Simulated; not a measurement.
# Al2B2O6, PBEsol: a self-consistent calculation at fixed positions

Program: an electronic-structure code (development build), plane waves with its own PAW datasets. The cell is strained, with displaced atoms. It was generated, and needn't be a real material.

## Input

Lengths are in Å, energies in eV and positions fractional. Keys for the starting density, mixing and convergence are left out.

```yaml
crystal:
  lattice:
    - [4.392403, -0.003233, -0.00127]
    - [-2.199001, 3.81206, -0.003136]
    - [-2.198438, 1.267295, 4.509773]
  atoms:
    - { symbol: Al, position: [0.987497, 0.023325, 0.985036] }
    - { symbol: Al, position: [0.485579, 0.481782, 0.502975] }
    - { symbol: B, position: [0.24822, 0.766581, 0.717267] }
    - { symbol: B, position: [0.716089, 0.249397, 0.22898] }
    - { symbol: O, position: [0.914357, 0.74975, 0.736351] }
    - { symbol: O, position: [0.214234, 0.450136, 0.721081] }
    - { symbol: O, position: [0.567663, 0.089049, 0.72623] }
    - { symbol: O, position: [0.029835, 0.250871, 0.241027] }
    - { symbol: O, position: [0.726169, 0.558346, 0.238714] }
    - { symbol: O, position: [0.426503, 0.933149, 0.248663] }
kpoints:
  mp_grid: { grid: [5, 5, 4], shift: [0.0, 0.0, 0.0] }
magnetization:
  spin_polarized: false
scf:
  occupations: { method: tetrahedron }
  lower_state_search: "off"
hamiltonian:
  pseudopotentials: { kind: paw }
  xc: pbesol
basis:
  ecutwfc: 420
```

## Result

- Free energy: -4731.0236 eV per cell, -473.1024 eV per atom (its zero depends on the PAW datasets)
- Valence electrons: 48
- k-points at the start of the run: 51
- Spin: not polarised

Electrons near each atom are the smooth valence density's integral over a sphere (radii in Å: Al 1.40, B 1.15, O 0.95). The spheres may overlap, only waves up to 11 Å⁻¹ are summed, and the values aren't ionic charges.

| Atom | Electrons |
|---|---|
| Al 1 | 3.81 |
| Al 2 | 4.30 |
| B 3 | 5.11 |
| B 4 | 5.75 |
| O 5 | 5.92 |
| O 6 | 6.06 |
| O 7 | 6.03 |
| O 8 | 6.02 |
| O 9 | 5.99 |
| O 10 | 6.01 |

Long-wave Fourier components of the smooth valence density, as its integral over the cell times exp(-iG·r), in electrons:

| h k l | d, Å | Re | Im |
|---|---|---|---|
| 0 0 1 | 4.510 | -1.64 | -0.09 |
| 0 1 0 | 3.670 | -0.53 | -0.60 |
| 1 -1 -1 | 3.665 | 0.41 | -0.08 |
| 1 0 0 | 3.660 | 0.25 | 1.55 |
| 1 -1 0 | 3.319 | -4.79 | 0.05 |
| 1 0 -1 | 3.317 | -2.96 | -0.36 |
| 0 1 1 | 3.317 | -3.38 | -0.54 |
| 0 1 -1 | 2.532 | 3.53 | 0.05 |
| 1 -1 -2 | 2.528 | 4.13 | -0.80 |
| 1 0 1 | 2.526 | 3.78 | 1.90 |
| 0 0 2 | 2.255 | -22.3 | -4.38 |
| 1 0 -2 | 2.207 | -0.08 | -1.12 |
| 1 -1 1 | 2.206 | 0.66 | -0.49 |
| 0 1 2 | 2.204 | -0.18 | 0.93 |

This state isn't known to be the ground state.
